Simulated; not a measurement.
# Ba8F15N, r2SCAN: a self-consistent calculation at fixed positions

Program: an electronic-structure code (development build), plane waves with its own PAW datasets. The cell is a crystal's, with a point defect. It was generated, and needn't be a real material.

## Input

Lengths are in Å, energies in eV and positions fractional. Keys for the starting density, mixing and convergence are left out.

```yaml
crystal:
  lattice:
    - [0.0, 6.19482541, 6.19482541]
    - [6.19482541, 0.0, 6.19482541]
    - [6.19482541, 6.19482541, 0.0]
  atoms:
    - { symbol: Ba, position: [0.0, 0.0, 0.0] }
    - { symbol: Ba, position: [0.0, 0.0, 0.5] }
    - { symbol: Ba, position: [0.0, 0.5, 0.0] }
    - { symbol: Ba, position: [0.0, 0.5, 0.5] }
    - { symbol: Ba, position: [0.5, 0.0, 0.0] }
    - { symbol: Ba, position: [0.5, 0.0, 0.5] }
    - { symbol: Ba, position: [0.5, 0.5, 0.0] }
    - { symbol: Ba, position: [0.5, 0.5, 0.5] }
    - { symbol: F, position: [0.125, 0.125, 0.125] }
    - { symbol: F, position: [0.125, 0.125, 0.625] }
    - { symbol: F, position: [0.125, 0.625, 0.125] }
    - { symbol: F, position: [0.125, 0.625, 0.625] }
    - { symbol: F, position: [0.625, 0.125, 0.125] }
    - { symbol: F, position: [0.625, 0.125, 0.625] }
    - { symbol: F, position: [0.625, 0.625, 0.125] }
    - { symbol: F, position: [0.625, 0.625, 0.625] }
    - { symbol: F, position: [0.375, 0.375, 0.375] }
    - { symbol: F, position: [0.375, 0.375, 0.875] }
    - { symbol: F, position: [0.375, 0.875, 0.375] }
    - { symbol: F, position: [0.375, 0.875, 0.875] }
    - { symbol: F, position: [0.875, 0.375, 0.375] }
    - { symbol: F, position: [0.875, 0.375, 0.875] }
    - { symbol: F, position: [0.875, 0.875, 0.375] }
    - { symbol: "N", position: [0.875, 0.875, 0.875], spin: 2.0 }
kpoints:
  mp_grid: { grid: [3, 3, 3], shift: [0.0, 0.0, 0.0] }
magnetization:
  spin_polarized: true
scf:
  occupations: { method: gaussian, width: 0.0203 }
hamiltonian:
  pseudopotentials: { kind: paw }
  xc: r2scan
basis:
  ecutwfc: 500
```

## Result

- Free energy: -60295.0958 eV per cell, -2512.2957 eV per atom (its zero depends on the PAW datasets)
- Energy extrapolated to zero smearing: -60295.0958 eV per cell
- Valence electrons: 190
- k-points at the start of the run: 14 (the crystal's symmetry wasn't imposed)
- Spin: collinear
- Total spin moment of the cell: about 2.0 μB

Electrons near each atom are the smooth valence density's integral over a sphere (radii in Å: Ba 1.40, F 0.96, N 1.02). The spheres may overlap, only waves up to 11 Å⁻¹ are summed, and the values aren't ionic charges. The spin moments are the program's own, from other spheres that don't overlap.

| Atom | Electrons | Spin moment, μB |
|---|---|---|
| Ba 1 | 7.36 | 0.02 |
| Ba 2 | 7.36 | 0.02 |
| Ba 3 | 7.36 | 0.02 |
| Ba 4 | 7.35 | 0.00 |
| Ba 5 | 7.36 | 0.02 |
| Ba 6 | 7.35 | 0.00 |
| Ba 7 | 7.35 | 0.00 |
| Ba 8 | 7.35 | 0.00 |
| F 9 | 6.73 | 0.01 |
| F 10 | 6.73 | 0.01 |
| F 11 | 6.73 | 0.01 |
| F 12 | 6.73 | 0.00 |
| F 13 | 6.73 | 0.00 |
| F 14 | 6.73 | 0.01 |
| F 15 | 6.73 | 0.01 |
| F 16 | 6.73 | 0.00 |
| F 17 | 6.73 | 0.00 |
| F 18 | 6.73 | 0.00 |
| F 19 | 6.73 | 0.00 |
| F 20 | 6.73 | 0.00 |
| F 21 | 6.73 | 0.00 |
| F 22 | 6.73 | 0.00 |
| F 23 | 6.73 | 0.00 |
| N 24 | 4.44 | 1.66 |

Long-wave Fourier components of the smooth valence density, as its integral over the cell times exp(-iG·r), in electrons:

| h k l | d, Å | Re | Im |
|---|---|---|---|
| 0 0 1 | 7.153 | -1.47 | -1.47 |
| 0 1 0 | 7.153 | -1.47 | -1.47 |
| 1 0 0 | 7.153 | -1.47 | -1.47 |
| 1 1 1 | 7.153 | 1.47 | -1.47 |
| 0 1 1 | 6.195 | 0.00 | -2.17 |
| 1 0 1 | 6.195 | 0.00 | -2.08 |
| 1 1 0 | 6.195 | 0.00 | -2.08 |
| 0 1 -1 | 4.380 | -2.08 | 0.00 |
| 1 0 -1 | 4.380 | -2.21 | 0.00 |
| 1 1 2 | 4.380 | 2.21 | 0.00 |
| 1 -1 0 | 4.380 | -2.21 | 0.00 |
| 1 2 1 | 4.380 | 2.21 | 0.00 |
| 2 1 1 | 4.380 | 2.08 | 0.00 |
| 0 1 2 | 3.736 | 1.64 | -1.63 |

This state isn't known to be the ground state.
